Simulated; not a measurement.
# P2Cu2Hf2, PBE: a self-consistent calculation at fixed positions

Program: an electronic-structure code (development build), plane waves with its own PAW datasets. The cell is strained, with displaced atoms. It was generated, and needn't be a real material.

## Input

Lengths are in Å, energies in eV and positions fractional. Keys for the starting density, mixing and convergence are left out.

```yaml
crystal:
  lattice:
    - [5.592602, 3.257553, 0.000861]
    - [-1.856368, 3.243987, 0.011475]
    - [-0.008605, 0.016516, 6.048223]
  atoms:
    - { symbol: P, position: [0.150024, 0.477778, 0.221271] }
    - { symbol: P, position: [0.652175, 0.02582, 0.211499] }
    - { symbol: Cu, position: [0.122781, 0.503085, 0.644888] }
    - { symbol: Cu, position: [0.683907, 0.988058, 0.664425] }
    - { symbol: Hf, position: [0.013418, 0.998616, 0.010066] }
    - { symbol: Hf, position: [0.519736, 0.405035, 0.910574] }
kpoints:
  mp_grid: { grid: [3, 5, 3], shift: [0.0, 0.0, 0.5] }
magnetization:
  spin_polarized: false
scf:
  occupations: { method: fermi_dirac }
  lower_state_search: "off"
hamiltonian:
  pseudopotentials: { kind: paw }
  xc: pbe
basis:
  ecutwfc: 420
```

## Result

- Free energy: -46202.9680 eV per cell, -7700.4947 eV per atom (its zero depends on the PAW datasets)
- Energy extrapolated to zero smearing: -46202.9149 eV per cell
- Valence electrons: 100
- k-points at the start of the run: 23
- Spin: not polarised

Electrons near each atom are the smooth valence density's integral over a sphere (radii in Å: P 1.39, Cu 1.40, Hf 1.40). The spheres may overlap, only waves up to 11 Å⁻¹ are summed, and the values aren't ionic charges.

| Atom | Electrons |
|---|---|
| P 1 | 4.63 |
| P 2 | 4.43 |
| Cu 3 | 18.16 |
| Cu 4 | 18.38 |
| Hf 5 | 24.00 |
| Hf 6 | 23.84 |

Long-wave Fourier components of the smooth valence density, as its integral over the cell times exp(-iG·r), in electrons:

| h k l | d, Å | Re | Im |
|---|---|---|---|
| 1 0 0 | 6.472 | 5.75 | 4.81 |
| 0 0 1 | 6.048 | 24.4 | 32.1 |
| 1 0 1 | 4.419 | -6.09 | -8.86 |
| 1 0 -1 | 4.418 | 4.78 | 8.86 |
| 0 1 0 | 3.737 | 3.39 | -10.2 |
| 1 1 0 | 3.247 | 14.2 | 34.2 |
| 2 0 0 | 3.236 | 24.4 | -37.6 |
| 1 -1 0 | 3.226 | 13.1 | 14.0 |
| 0 1 1 | 3.188 | 10.6 | -17.3 |
| 0 1 -1 | 3.171 | 3.44 | -1.35 |
| 0 0 2 | 3.024 | 10.8 | -15.1 |
| 1 1 1 | 2.868 | 18.0 | -11.7 |
| 1 1 -1 | 2.854 | 58.8 | -1.54 |
| 2 0 1 | 2.853 | 54.0 | 7.52 |

This state isn't known to be the ground state.
